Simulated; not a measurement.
# Ho2Ag2Sn2, r2SCAN: a self-consistent calculation at fixed positions

Program: an electronic-structure code (development build), plane waves with its own PAW datasets. The cell matches entry 7209338 of the Crystallography Open Database, at 0.969 times its volume per atom.

## Input

Lengths are in Å, energies in eV and positions fractional. Keys for the starting density, mixing and convergence are left out.

```yaml
crystal:
  lattice:
    - [4.62234025, 0.0, 0.0]
    - [-2.31117013, 4.0030634, 0.0]
    - [0.0, 0.0, 7.23922594]
  atoms:
    - { symbol: Ho, position: [0.0, 0.0, 0.0], spin: 4.0 }
    - { symbol: Ho, position: [0.0, 0.0, 0.5], spin: 4.0 }
    - { symbol: Ag, position: [0.3333, 0.6667, 0.6907], spin: 0.0 }
    - { symbol: Ag, position: [0.6666, 0.3333, 0.1907], spin: 0.0 }
    - { symbol: Sn, position: [0.3333, 0.6667, 0.2802], spin: 0.0 }
    - { symbol: Sn, position: [0.6666, 0.3333, 0.7802], spin: 0.0 }
kpoints:
  mp_grid: { grid: [5, 5, 3], shift: [0.0, 0.0, 0.0] }
magnetization:
  spin_polarized: true
scf:
  occupations: { method: fermi_dirac }
hamiltonian:
  pseudopotentials: { kind: paw }
  xc: r2scan
basis:
  ecutwfc: 500
```

## Result

- Free energy: -49952.8932 eV per cell, -8325.4822 eV per atom (its zero depends on the PAW datasets)
- Energy extrapolated to zero smearing: -49952.8251 eV per cell
- Valence electrons: 108
- k-points at the start of the run: 24
- Spin: collinear
- Total spin moment of the cell: about 7.7 μB

Electrons near each atom are the smooth valence density's integral over a sphere (radii in Å: Ho 1.40, Ag 1.40, Sn 1.40). The spheres may overlap, only waves up to 11 Å⁻¹ are summed, and the values aren't ionic charges. The spin moments are the program's own, from other spheres that don't overlap.

| Atom | Electrons | Spin moment, μB |
|---|---|---|
| Ho 1 | 18.81 | 3.82 |
| Ho 2 | 18.81 | 3.82 |
| Ag 3 | 18.28 | 0.00 |
| Ag 4 | 18.28 | 0.00 |
| Sn 5 | 12.48 | -0.01 |
| Sn 6 | 12.48 | -0.01 |

Long-wave Fourier components of the smooth valence density, as its integral over the cell times exp(-iG·r), in electrons:

| h k l | d, Å | Re | Im |
|---|---|---|---|
| 1 0 0 | 4.003 | 6.61 | -0.01 |
| 1 -1 0 | 4.003 | 6.61 | -0.01 |
| 0 1 0 | 4.003 | 6.63 | 0.00 |
| 0 0 2 | 3.620 | -8.41 | -12.3 |
| 1 0 1 | 3.503 | 6.77 | 11.9 |
| 1 0 -1 | 3.503 | -6.78 | 11.9 |
| 1 -1 1 | 3.503 | -6.77 | -11.9 |
| 1 -1 -1 | 3.503 | 6.78 | -11.9 |
| 0 1 1 | 3.503 | -6.77 | -11.9 |
| 0 1 -1 | 3.503 | 6.77 | -11.9 |
| 1 0 2 | 2.685 | 40.0 | 5.08 |
| 1 0 -2 | 2.685 | 40.0 | -5.07 |
| 1 -1 2 | 2.685 | 40.0 | 5.08 |
| 1 -1 -2 | 2.685 | 40.0 | -5.07 |

This state isn't known to be the ground state. An open f shell has many self-consistent states, and a run often ends in a higher one.
